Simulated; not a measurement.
# I4Tl2Ag2, r2SCAN with spin-orbit coupling: a self-consistent calculation at fixed positions

Program: an electronic-structure code (development build), plane waves with its own PAW datasets. The cell is strained, with displaced atoms. It was generated, and needn't be a real material.

## Input

Lengths are in Å, energies in eV and positions fractional. Keys for the starting density, mixing and convergence are left out.

```yaml
crystal:
  lattice:
    - [-4.213288, 4.169154, 3.813571]
    - [4.18716, -4.150055, 3.764327]
    - [4.190959, 4.127726, -3.792775]
  atoms:
    - { symbol: I, position: [0.694214, 0.192237, 0.880923] }
    - { symbol: I, position: [0.194885, 0.320622, 0.517154] }
    - { symbol: I, position: [0.29121, 0.784019, 0.101592] }
    - { symbol: I, position: [0.829493, 0.702617, 0.495943] }
    - { symbol: Tl, position: [0.268224, 0.243657, 0.990189] }
    - { symbol: Tl, position: [0.73823, 0.76363, 0.015009] }
    - { symbol: Ag, position: [0.233865, 0.736413, 0.494818] }
    - { symbol: Ag, position: [0.756874, 0.274701, 0.51473] }
kpoints:
  mp_grid: { grid: [3, 3, 3], shift: [0.5, 0.5, 0.5] }
magnetization:
  noncollinear: true
  spin_orbit: true
scf:
  occupations: { method: fermi_dirac }
hamiltonian:
  pseudopotentials: { kind: paw_fr }
  xc: r2scan
basis:
  ecutwfc: 500
```

## Result

- Free energy: -68111.6286 eV per cell, -8513.9536 eV per atom (its zero depends on the PAW datasets)
- Energy extrapolated to zero smearing: -68111.6285 eV per cell
- Valence electrons: 132
- k-points at the start of the run: 14
- Spin: spinor wavefunctions, with every site's spin moment under 0.01 μB

Electrons near each atom are the smooth valence density's integral over a sphere (radii in Å: I 1.40, Tl 1.40, Ag 1.40). The spheres may overlap, only waves up to 11 Å⁻¹ are summed, and the values aren't ionic charges.

| Atom | Electrons |
|---|---|
| I 1 | 15.09 |
| I 2 | 15.11 |
| I 3 | 15.09 |
| I 4 | 15.12 |
| Tl 5 | 11.15 |
| Tl 6 | 11.15 |
| Ag 7 | 17.94 |
| Ag 8 | 17.89 |

Long-wave Fourier components of the smooth valence density, as its integral over the cell times exp(-iG·r), in electrons:

| h k l | d, Å | Re | Im |
|---|---|---|---|
| 1 -1 0 | 5.911 | -21.3 | -1.33 |
| 0 0 1 | 5.880 | -19.0 | 3.09 |
| 1 0 -1 | 5.639 | -6.53 | 0.38 |
| 1 0 0 | 5.609 | 3.58 | -1.22 |
| 0 1 0 | 5.601 | -4.92 | 1.49 |
| 0 1 -1 | 5.581 | -1.12 | -0.49 |
| 1 -1 -1 | 4.189 | 11.3 | 4.21 |
| 1 -1 1 | 4.148 | 10.0 | 1.12 |
| 1 1 -1 | 3.789 | 2.05 | -1.27 |
| 2 -1 -1 | 3.370 | -35.3 | 1.02 |
| 2 -1 0 | 3.353 | 23.2 | -1.54 |
| 1 0 -2 | 3.353 | 26.0 | -1.36 |
| 1 -2 0 | 3.348 | -18.3 | -0.25 |
| 0 1 1 | 3.342 | 34.6 | 0.91 |

This state isn't known to be the ground state.
